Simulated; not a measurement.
# BaTiO3, a composed functional: a self-consistent calculation at fixed positions

Program: an electronic-structure code (development build), plane waves with its own PAW datasets. The cell matches entry 2100860 of the Crystallography Open Database, at 0.981 times its volume per atom.

## Input

Lengths are in Å, energies in eV and positions fractional. Keys for the starting density, mixing and convergence are left out.

```yaml
crystal:
  lattice:
    - [3.97479971, 0.0, 0.0]
    - [0.0, 3.97479971, 0.0]
    - [0.0, 0.0, 3.99288595]
  atoms:
    - { symbol: Ba, position: [0.0, 0.0, 0.0] }
    - { symbol: Ti, position: [0.5, 0.5, 0.5] }
    - { symbol: O, position: [0.5, 0.5, 0.0] }
    - { symbol: O, position: [0.5, 0.0, 0.5] }
    - { symbol: O, position: [0.0, 0.5, 0.5] }
kpoints:
  mp_grid: { grid: [2, 2, 2], shift: [0, 0, 0] }
magnetization:
  spin_polarized: false
scf:
  occupations: { method: fermi_dirac }
hamiltonian:
  pseudopotentials: { kind: paw }
  xc:
    exchange: pbe
    correlation: pbe
    exx: { coeff: 0.498, omega: 0.284 }
basis:
  ecutwfc: 420
```

## Result

The hybrid ran on the mesh above. Its free energy and density were then corrected to a 5×5×5 mesh, by adding the change that a PBE run showed between the two meshes.

- Free energy: -10167.7613 eV per cell, -2033.5523 eV per atom (its zero depends on the PAW datasets)
- Valence electrons: 40
- k-points at the start of the run: 6
- Spin: not polarised

Electrons near each atom are the smooth valence density's integral over a sphere (radii in Å: Ba 1.40, Ti 1.40, O 0.95). The spheres may overlap, only waves up to 11 Å⁻¹ are summed, and the values aren't ionic charges.

| Atom | Electrons |
|---|---|
| Ba 1 | 7.43 |
| Ti 2 | 11.58 |
| O 3 | 5.80 |
| O 4 | 5.80 |
| O 5 | 5.80 |

Long-wave Fourier components of the smooth valence density, as its integral over the cell times exp(-iG·r), in electrons:

| h k l | d, Å | Re | Im |
|---|---|---|---|
| 0 0 1 | 3.993 | -8.43 | 0.00 |
| 0 1 0 | 3.975 | -8.43 | 0.00 |
| 1 0 0 | 3.975 | -8.43 | 0.00 |
| 0 1 1 | 2.817 | 5.28 | 0.00 |
| 0 1 -1 | 2.817 | 5.28 | 0.00 |
| 1 0 1 | 2.817 | 5.28 | 0.00 |
| 1 0 -1 | 2.817 | 5.28 | 0.00 |
| 1 1 0 | 2.811 | 5.26 | 0.00 |
| 1 -1 0 | 2.811 | 5.26 | 0.00 |
| 1 1 1 | 2.298 | 7.22 | 0.00 |
| 1 1 -1 | 2.298 | 7.22 | 0.00 |
| 1 -1 1 | 2.298 | 7.22 | 0.00 |
| 1 -1 -1 | 2.298 | 7.22 | 0.00 |
| 0 0 2 | 1.996 | 14.7 | 0.00 |

This state isn't known to be the ground state.
